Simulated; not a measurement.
# Ni2O6Bi2, r2SCAN +U: a self-consistent calculation at fixed positions

Program: an electronic-structure code (development build), plane waves with its own PAW datasets. The cell is a known structure type with other elements put in, at an estimated volume. It was generated, and needn't be a real material.

## Input

Lengths are in Å, energies in eV and positions fractional. Keys for the starting density, mixing and convergence are left out.

```yaml
crystal:
  lattice:
    - [0.0, 3.90080076, 3.90080076]
    - [3.90080076, 0.0, 3.90080076]
    - [3.90080076, 3.90080076, 0.0]
  atoms:
    - { symbol: Ni, position: [0.0, 0.0, 0.0], spin: 3.0 }
    - { symbol: Ni, position: [0.5, 0.5, 0.5], spin: 3.0 }
    - { symbol: O, position: [0.75, 0.25, 0.25] }
    - { symbol: O, position: [0.25, 0.75, 0.75] }
    - { symbol: O, position: [0.25, 0.75, 0.25] }
    - { symbol: O, position: [0.75, 0.25, 0.75] }
    - { symbol: O, position: [0.25, 0.25, 0.75] }
    - { symbol: O, position: [0.75, 0.75, 0.25] }
    - { symbol: Bi, position: [0.25, 0.25, 0.25] }
    - { symbol: Bi, position: [0.75, 0.75, 0.75] }
kpoints:
  mp_grid: { grid: [4, 4, 4], shift: [0.0, 0.0, 0.0] }
magnetization:
  spin_polarized: true
scf:
  occupations: { method: fermi_dirac, width: 0.0913 }
hamiltonian:
  pseudopotentials: { kind: paw }
  xc: r2scan
  hubbard:
    projectors: all-electron-ortho-atomic
    sites: [{ species: Ni, l: d, u_eff: 2.07 }]
basis:
  ecutwfc: 500
```

## Result

- Free energy: -39916.9252 eV per cell, -3991.6925 eV per atom (its zero depends on the PAW datasets)
- Energy extrapolated to zero smearing: -39916.8998 eV per cell
- Valence electrons: 102
- k-points at the start of the run: 8
- Spin: collinear
- Total spin moment of the cell: about 2.0 μB

Electrons near each atom are the smooth valence density's integral over a sphere (radii in Å: Ni 1.38, O 0.95, Bi 1.40). The spheres may overlap, only waves up to 11 Å⁻¹ are summed, and the values aren't ionic charges. The spin moments are the program's own, from other spheres that don't overlap.

| Atom | Electrons | Spin moment, μB |
|---|---|---|
| Ni 1 | 18.33 | 1.20 |
| Ni 2 | 18.33 | 1.20 |
| O 3 | 5.64 | -0.08 |
| O 4 | 5.64 | -0.08 |
| O 5 | 5.64 | -0.08 |
| O 6 | 5.64 | -0.08 |
| O 7 | 5.64 | -0.08 |
| O 8 | 5.64 | -0.08 |
| Bi 9 | 12.30 | 0.00 |
| Bi 10 | 12.30 | 0.00 |

Long-wave Fourier components of the smooth valence density, as the integral over the cell of the density times exp(-iG·r), in electrons:

| h k l | d, Å | Re | Im |
|---|---|---|---|
| 0 1 1 | 3.901 | 20.4 | 0.00 |
| 1 0 1 | 3.901 | 20.4 | 0.00 |
| 1 1 0 | 3.901 | 20.4 | 0.00 |
| 0 1 -1 | 2.758 | 31.4 | 0.00 |
| 1 0 -1 | 2.758 | 31.4 | 0.00 |
| 1 1 2 | 2.758 | 31.4 | 0.00 |
| 1 2 1 | 2.758 | 31.4 | 0.00 |
| 1 -1 0 | 2.758 | 31.4 | 0.00 |
| 2 1 1 | 2.758 | 31.4 | 0.00 |
| 2 2 2 | 2.252 | -9.10 | 0.00 |
| 0 0 2 | 2.252 | -9.10 | 0.00 |
| 0 2 0 | 2.252 | -9.10 | 0.00 |
| 2 0 0 | 2.252 | -9.10 | 0.00 |
| 0 2 2 | 1.950 | 46.3 | 0.00 |

This state isn't known to be the ground state.
